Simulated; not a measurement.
# Si2Mo10B4, a composed functional: a self-consistent calculation at fixed positions

Program: an electronic-structure code (development build), plane waves with its own PAW datasets. The cell matches entry 1510768 of the Crystallography Open Database, at 1.049 times its volume per atom.

## Input

Lengths are in Å, energies in eV and positions fractional. Keys for the starting density, mixing and convergence are left out.

```yaml
crystal:
  lattice:
    - [-3.0548968, 3.0548968, 5.6047932]
    - [3.0548968, -3.0548968, 5.6047932]
    - [3.0548968, 3.0548968, -5.6047932]
  atoms:
    - { symbol: Si, position: [0.25, 0.25, 0.0] }
    - { symbol: Si, position: [0.75, 0.75, 0.0] }
    - { symbol: Mo, position: [0.803, 0.303, 0.82] }
    - { symbol: Mo, position: [0.303, 0.483, 0.5] }
    - { symbol: Mo, position: [0.483, 0.983, 0.18] }
    - { symbol: Mo, position: [0.983, 0.803, 0.5] }
    - { symbol: Mo, position: [0.697, 0.517, 0.5] }
    - { symbol: Mo, position: [0.197, 0.697, 0.18] }
    - { symbol: Mo, position: [0.017, 0.197, 0.5] }
    - { symbol: Mo, position: [0.517, 0.017, 0.82] }
    - { symbol: Mo, position: [0.0, 0.0, 0.0] }
    - { symbol: Mo, position: [0.5, 0.5, 0.0] }
    - { symbol: B, position: [0.875, 0.375, 0.25] }
    - { symbol: B, position: [0.375, 0.125, 0.5] }
    - { symbol: B, position: [0.125, 0.625, 0.75] }
    - { symbol: B, position: [0.625, 0.875, 0.5] }
kpoints:
  mp_grid: { grid: [4, 4, 4], shift: [0.0, 0.0, 0.0] }
magnetization:
  spin_polarized: false
scf:
  occupations: { method: fermi_dirac }
  lower_state_search: "off"
hamiltonian:
  pseudopotentials: { kind: paw }
  xc:
    exchange: { pbe: { weight: 1.0, kappa: 1.214, mu: 0.1326 } }
    correlation: pbe
basis:
  ecutwfc: 420
```

## Result

- Free energy: -50842.8850 eV per cell, -3177.6803 eV per atom (its zero depends on the PAW datasets)
- Energy extrapolated to zero smearing: -50842.7040 eV per cell
- Valence electrons: 160
- k-points at the start of the run: 13
- Spin: not polarised

Electrons near each atom are the smooth valence density's integral over a sphere (radii in Å: Si 1.40, Mo 1.40, B 1.15). The spheres may overlap, only waves up to 11 Å⁻¹ are summed, and the values aren't ionic charges.

| Atom | Electrons |
|---|---|
| Si 1 | 4.01 |
| Si 2 | 4.01 |
| Mo 3 | 12.80 |
| Mo 4 | 12.80 |
| Mo 5 | 12.80 |
| Mo 6 | 12.80 |
| Mo 7 | 12.80 |
| Mo 8 | 12.80 |
| Mo 9 | 12.80 |
| Mo 10 | 12.80 |
| Mo 11 | 12.95 |
| Mo 12 | 12.95 |
| B 13 | 2.96 |
| B 14 | 2.96 |
| B 15 | 2.96 |
| B 16 | 2.96 |

Long-wave Fourier components of the smooth valence density, as its integral over the cell times exp(-iG·r), in electrons:

| h k l | d, Å | Re | Im |
|---|---|---|---|
| 1 1 -1 | 5.605 | 6.29 | 0.00 |
| 0 0 1 | 4.320 | -2.83 | 0.00 |
| 1 -1 0 | 4.320 | -2.83 | 0.00 |
| 0 2 -1 | 3.422 | 15.7 | 0.00 |
| 1 1 0 | 3.422 | 15.7 | 0.00 |
| 1 1 -2 | 3.422 | 15.7 | 0.00 |
| 2 0 -1 | 3.422 | 15.7 | 0.00 |
| 1 -1 1 | 3.055 | -8.68 | 0.00 |
| 1 -1 -1 | 3.055 | -8.68 | 0.00 |
| 2 2 -2 | 2.802 | -30.4 | 0.00 |
| 0 2 0 | 2.682 | 17.2 | 0.00 |
| 0 2 -2 | 2.682 | 17.2 | 0.00 |
| 2 0 0 | 2.682 | 17.2 | 0.00 |
| 2 0 -2 | 2.682 | 17.2 | 0.00 |

This state isn't known to be the ground state.
